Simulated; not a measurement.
# Ti8Pb4Sb4, a composed functional: a self-consistent calculation at fixed positions

Program: an electronic-structure code (development build), plane waves with its own PAW datasets. The cell is a known structure type with other elements put in, at an estimated volume. It was generated, and needn't be a real material.

## Input

Lengths are in Å, energies in eV and positions fractional. Keys for the starting density, mixing and convergence are left out.

```yaml
crystal:
  lattice:
    - [3.54472979, 4.30374822, 0.0]
    - [3.54472979, -4.30374822, 0.0]
    - [0.0, 0.0, -10.44579811]
  atoms:
    - { symbol: Ti, position: [0.082, 0.082, 0.731] }
    - { symbol: Ti, position: [0.918, 0.918, 0.231] }
    - { symbol: Ti, position: [0.673, 0.673, 0.736] }
    - { symbol: Ti, position: [0.327, 0.327, 0.236] }
    - { symbol: Ti, position: [0.375, 0.863, 0.563] }
    - { symbol: Ti, position: [0.625, 0.137, 0.063] }
    - { symbol: Ti, position: [0.137, 0.625, 0.063] }
    - { symbol: Ti, position: [0.863, 0.375, 0.563] }
    - { symbol: Pb, position: [0.12, 0.12, 0.0] }
    - { symbol: Pb, position: [0.88, 0.88, 0.5] }
    - { symbol: Pb, position: [0.638, 0.638, 0.011] }
    - { symbol: Pb, position: [0.362, 0.362, 0.511] }
    - { symbol: Sb, position: [0.3983, 0.8457, 0.29] }
    - { symbol: Sb, position: [0.6017, 0.1543, 0.79] }
    - { symbol: Sb, position: [0.1543, 0.6017, 0.79] }
    - { symbol: Sb, position: [0.8457, 0.3983, 0.29] }
kpoints:
  mp_grid: { grid: [4, 4, 2], shift: [0.0, 0.0, 0.0] }
magnetization:
  spin_polarized: false
scf:
  occupations: { method: fermi_dirac }
  lower_state_search: "off"
hamiltonian:
  pseudopotentials: { kind: paw }
  xc: { exchange: rpbe, correlation: lda }
basis:
  ecutwfc: 420
```

## Result

- Free energy: -94492.2726 eV per cell, -5905.7670 eV per atom (its zero depends on the PAW datasets)
- Energy extrapolated to zero smearing: -94491.9268 eV per cell
- Valence electrons: 212
- k-points at the start of the run: 14
- Spin: not polarised

Electrons near each atom are the smooth valence density's integral over a sphere (radii in Å: Ti 1.40, Pb 1.40, Sb 1.40). The spheres may overlap, only waves up to 11 Å⁻¹ are summed, and the values aren't ionic charges.

| Atom | Electrons |
|---|---|
| Ti 1 | 11.02 |
| Ti 2 | 11.02 |
| Ti 3 | 11.00 |
| Ti 4 | 11.00 |
| Ti 5 | 10.98 |
| Ti 6 | 10.98 |
| Ti 7 | 10.98 |
| Ti 8 | 10.98 |
| Pb 9 | 12.39 |
| Pb 10 | 12.39 |
| Pb 11 | 12.32 |
| Pb 12 | 12.32 |
| Sb 13 | 13.35 |
| Sb 14 | 13.35 |
| Sb 15 | 13.35 |
| Sb 16 | 13.35 |

Long-wave Fourier components of the smooth valence density, as its integral over the cell times exp(-iG·r), in electrons:

| h k l | d, Å | Re | Im |
|---|---|---|---|
| 0 1 0 | 5.472 | 3.07 | 0.00 |
| 1 0 0 | 5.472 | 3.07 | 0.00 |
| 0 0 2 | 5.223 | -9.92 | -16.1 |
| 0 1 1 | 4.847 | -1.59 | -1.07 |
| 0 1 -1 | 4.847 | 1.59 | -1.07 |
| 1 0 1 | 4.847 | -1.59 | -1.07 |
| 1 0 -1 | 4.847 | 1.59 | -1.07 |
| 1 -1 0 | 4.304 | -2.45 | 0.00 |
| 0 1 2 | 3.778 | -1.36 | -2.24 |
| 0 1 -2 | 3.778 | -1.36 | 2.24 |
| 1 0 2 | 3.778 | -1.36 | -2.24 |
| 1 0 -2 | 3.778 | -1.36 | 2.24 |
| 1 1 0 | 3.545 | 1.46 | 0.00 |
| 1 1 1 | 3.357 | 0.18 | 8.67 |

This state isn't known to be the ground state.
